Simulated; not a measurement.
# TbCd, PBE with spin-orbit coupling: a self-consistent calculation at fixed positions

Program: an electronic-structure code (development build), plane waves with its own PAW datasets. The cell is a known structure type with other elements put in, then strained and with its atoms displaced. It was generated, and needn't be a real material.

## Input

Lengths are in Å, energies in eV and positions fractional. Keys for the starting density, mixing and convergence are left out.

```yaml
crystal:
  lattice:
    - [3.72016, -0.056213, 0.168918]
    - [-0.056213, 3.648012, -0.071064]
    - [0.168918, -0.071064, 3.920792]
  atoms:
    - { symbol: Tb, position: [0.474403, 0.452183, 0.562331], spin: 6, spin_axis: [0.99886, -0.01509, 0.04535] }
    - { symbol: Cd, position: [0.990741, 0.916038, 0.049034] }
kpoints:
  mp_grid: { grid: [5, 5, 5], shift: [0.0, 0.0, 0.0] }
magnetization:
  noncollinear: true
  spin_orbit: true
scf:
  occupations: { method: gaussian, width: 0.2471 }
hamiltonian:
  pseudopotentials: { kind: paw_fr }
  xc: pbe
basis:
  ecutwfc: 420
```

## Result

- Free energy: -18212.5832 eV per cell, -9106.2916 eV per atom (its zero depends on the PAW datasets)
- Energy extrapolated to zero smearing: -18212.4618 eV per cell
- Valence electrons: 39
- k-points at the start of the run: 125
- Spin: spinor wavefunctions
- Total spin moment of the cell: about (4.5, 3.1, 2.7) μB

Electrons near each atom are the smooth valence density's integral over a sphere (radii in Å: Tb 1.40, Cd 1.40). The spheres may overlap, only waves up to 11 Å⁻¹ are summed, and the values aren't ionic charges. The spin moments are the program's own, under a smooth weight round each atom that overlaps its neighbours', so an atom can show some of a neighbour's spin and they needn't add up to the total.

| Atom | Electrons | Spin moment (x, y, z), μB |
|---|---|---|
| Tb 1 | 16.73 | 4.10, 2.82, 2.47 |
| Cd 2 | 18.84 | 0.01, 0.01, 0.01 |

Long-wave Fourier components of the smooth valence density, as its integral over the cell times exp(-iG·r), in electrons:

| h k l | d, Å | Re | Im |
|---|---|---|---|
| 0 0 1 | 3.907 | 2.25 | 0.49 |
| 1 0 0 | 3.708 | 2.13 | -1.25 |
| 0 1 0 | 3.645 | 0.52 | 3.74 |
| 1 0 1 | 2.816 | 23.1 | -5.67 |
| 0 1 -1 | 2.714 | 16.5 | 16.0 |
| 1 -1 0 | 2.637 | 21.1 | -6.96 |
| 0 1 1 | 2.619 | 22.1 | 1.71 |
| 1 0 -1 | 2.579 | 19.8 | 9.60 |
| 1 1 0 | 2.564 | 19.0 | 11.1 |
| 1 -1 1 | 2.281 | -0.24 | -2.87 |
| 1 1 1 | 2.179 | 1.15 | 2.18 |
| 1 1 -1 | 2.110 | 0.67 | 1.37 |
| 1 -1 -1 | 2.102 | 1.60 | -3.61 |
| 0 0 2 | 1.954 | 12.6 | -10.4 |

This state isn't known to be the ground state. An open f shell has many self-consistent states, and a run often ends in a higher one.
